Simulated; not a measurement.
# Ag2Ni2S4, r2SCAN +U: a self-consistent calculation at fixed positions

Program: an electronic-structure code (development build), plane waves with its own PAW datasets. The cell is a known structure type with other elements put in, at an estimated volume. It was generated, and needn't be a real material.

## Input

Lengths are in Å, energies in eV and positions fractional. Keys for the starting density, mixing and convergence are left out.

```yaml
crystal:
  lattice:
    - [0.0, 5.42493475, 0.0]
    - [5.42493475, 0.0, 0.0]
    - [2.71246737, 2.71246737, -5.33175822]
  atoms:
    - { symbol: Ag, position: [0.0, 0.0, 0.0] }
    - { symbol: Ag, position: [0.75, 0.25, 0.5] }
    - { symbol: Ni, position: [0.5, 0.5, 0.0] }
    - { symbol: Ni, position: [0.25, 0.75, 0.5] }
    - { symbol: S, position: [0.375, 0.395, 0.75] }
    - { symbol: S, position: [0.605, 0.125, 0.25] }
    - { symbol: S, position: [0.875, 0.855, 0.75] }
    - { symbol: S, position: [0.145, 0.625, 0.25] }
kpoints:
  mp_grid: { grid: [4, 4, 4], shift: [0.0, 0.0, 0.0] }
magnetization:
  spin_polarized: true
scf:
  occupations: { method: fermi_dirac, width: 0.042 }
hamiltonian:
  pseudopotentials: { kind: paw }
  xc: r2scan
  hubbard:
    projectors: all-electron-ortho-atomic
    sites: [{ species: Ni, l: d, u_eff: 4.41 }]
basis:
  ecutwfc: 500
```

## Result

- Free energy: -30520.1069 eV per cell, -3815.0134 eV per atom (its zero depends on the PAW datasets)
- Energy extrapolated to zero smearing: -30520.0951 eV per cell
- Valence electrons: 98
- k-points at the start of the run: 36 (the crystal's symmetry wasn't imposed)
- Spin: collinear
- Total spin moment of the cell: about 3.1 μB

Electrons near each atom are the smooth valence density's integral over a sphere (radii in Å: Ag 1.40, Ni 1.38, S 1.32). The spheres may overlap, only waves up to 11 Å⁻¹ are summed, and the values aren't ionic charges. The spin moments are the program's own, from other spheres that don't overlap.

| Atom | Electrons | Spin moment, μB |
|---|---|---|
| Ag 1 | 18.25 | -0.07 |
| Ag 2 | 18.25 | -0.07 |
| Ni 3 | 17.52 | 1.61 |
| Ni 4 | 17.52 | 1.61 |
| S 5 | 5.49 | 0.01 |
| S 6 | 5.49 | 0.01 |
| S 7 | 5.50 | -0.05 |
| S 8 | 5.50 | -0.05 |

Long-wave Fourier components of the smooth valence density, as its integral over the cell times exp(-iG·r), in electrons:

| h k l | d, Å | Re | Im |
|---|---|---|---|
| 0 1 0 | 4.835 | -0.61 | 0.60 |
| 1 0 0 | 4.835 | -0.63 | -0.59 |
| 0 1 1 | 4.835 | -0.59 | -0.63 |
| 1 0 1 | 4.835 | -0.60 | 0.61 |
| 1 1 1 | 3.836 | 0.00 | 0.04 |
| 1 1 0 | 3.114 | 53.2 | 11.1 |
| 1 -1 1 | 3.114 | 53.2 | 11.0 |
| 1 -1 -1 | 3.114 | 53.1 | -11.1 |
| 1 1 2 | 3.114 | 53.2 | -11.1 |
| 0 1 -1 | 2.973 | -0.41 | -0.43 |
| 1 0 -1 | 2.973 | -0.33 | 0.40 |
| 0 1 2 | 2.973 | -0.40 | 0.33 |
| 1 0 2 | 2.973 | -0.43 | -0.41 |
| 0 2 1 | 2.712 | 40.5 | 0.05 |

This state isn't known to be the ground state.
